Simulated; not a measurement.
# BrH3Ba2, PBE: a self-consistent calculation at fixed positions

Program: an electronic-structure code (development build), plane waves with its own PAW datasets. The cell is strained, with displaced atoms. It was generated, and needn't be a real material.

## Input

Lengths are in Å, energies in eV and positions fractional. Keys for the starting density, mixing and convergence are left out.

```yaml
crystal:
  lattice:
    - [2.32589, 3.825712, 0.017946]
    - [-2.161228, 3.730645, 0.013701]
    - [0.007198, 0.030984, 7.651169]
  atoms:
    - { symbol: Br, position: [0.007766, 0.993216, 0.504344] }
    - { symbol: H, position: [0.349951, 0.290972, 0.149321] }
    - { symbol: H, position: [0.673042, 0.649607, 0.861846] }
    - { symbol: H, position: [0.991051, 0.999947, 0.012446] }
    - { symbol: Ba, position: [0.338389, 0.351683, 0.806635] }
    - { symbol: Ba, position: [0.656632, 0.68876, 0.199459] }
kpoints:
  mp_grid: { grid: [5, 5, 3], shift: [0.5, 0.5, 0.5] }
magnetization:
  spin_polarized: false
scf:
  occupations: { method: fermi_dirac }
  lower_state_search: "off"
hamiltonian:
  pseudopotentials: { kind: paw }
  xc: pbe
basis:
  ecutwfc: 420
```

## Result

- Free energy: -14735.6487 eV per cell, -2455.9415 eV per atom (its zero depends on the PAW datasets)
- Energy extrapolated to zero smearing: -14735.6487 eV per cell
- Valence electrons: 30
- k-points at the start of the run: 38
- Spin: not polarised

Electrons near each atom are the smooth valence density's integral over a sphere (radii in Å: Br 1.40, H 0.66, Ba 1.40). The spheres may overlap, only waves up to 11 Å⁻¹ are summed, and the values aren't ionic charges.

| Atom | Electrons |
|---|---|
| Br 1 | 6.11 |
| H 2 | 0.66 |
| H 3 | 0.66 |
| H 4 | 0.60 |
| Ba 5 | 7.36 |
| Ba 6 | 7.38 |

Long-wave Fourier components of the smooth valence density, as the integral over the cell of the density times exp(-iG·r), in electrons:

| h k l | d, Å | Re | Im |
|---|---|---|---|
| 0 0 1 | 7.651 | 1.60 | -0.07 |
| 1 0 0 | 3.930 | -1.32 | -0.17 |
| 0 0 2 | 3.825 | -3.15 | -0.05 |
| 0 1 0 | 3.785 | -0.55 | 0.63 |
| 1 1 0 | 3.776 | -0.56 | 0.42 |
| 1 0 1 | 3.504 | 0.80 | 0.44 |
| 1 0 -1 | 3.488 | -10.7 | -0.12 |
| 1 1 1 | 3.397 | -10.3 | 1.22 |
| 0 1 1 | 3.396 | 1.09 | -1.18 |
| 0 1 -1 | 3.389 | -10.1 | 0.86 |
| 1 1 -1 | 3.375 | 1.23 | -0.73 |
| 1 0 2 | 2.749 | 7.54 | -0.31 |
| 1 0 -2 | 2.734 | 4.01 | 0.13 |
| 1 1 2 | 2.698 | 3.49 | 0.00 |

This state isn't known to be the ground state.
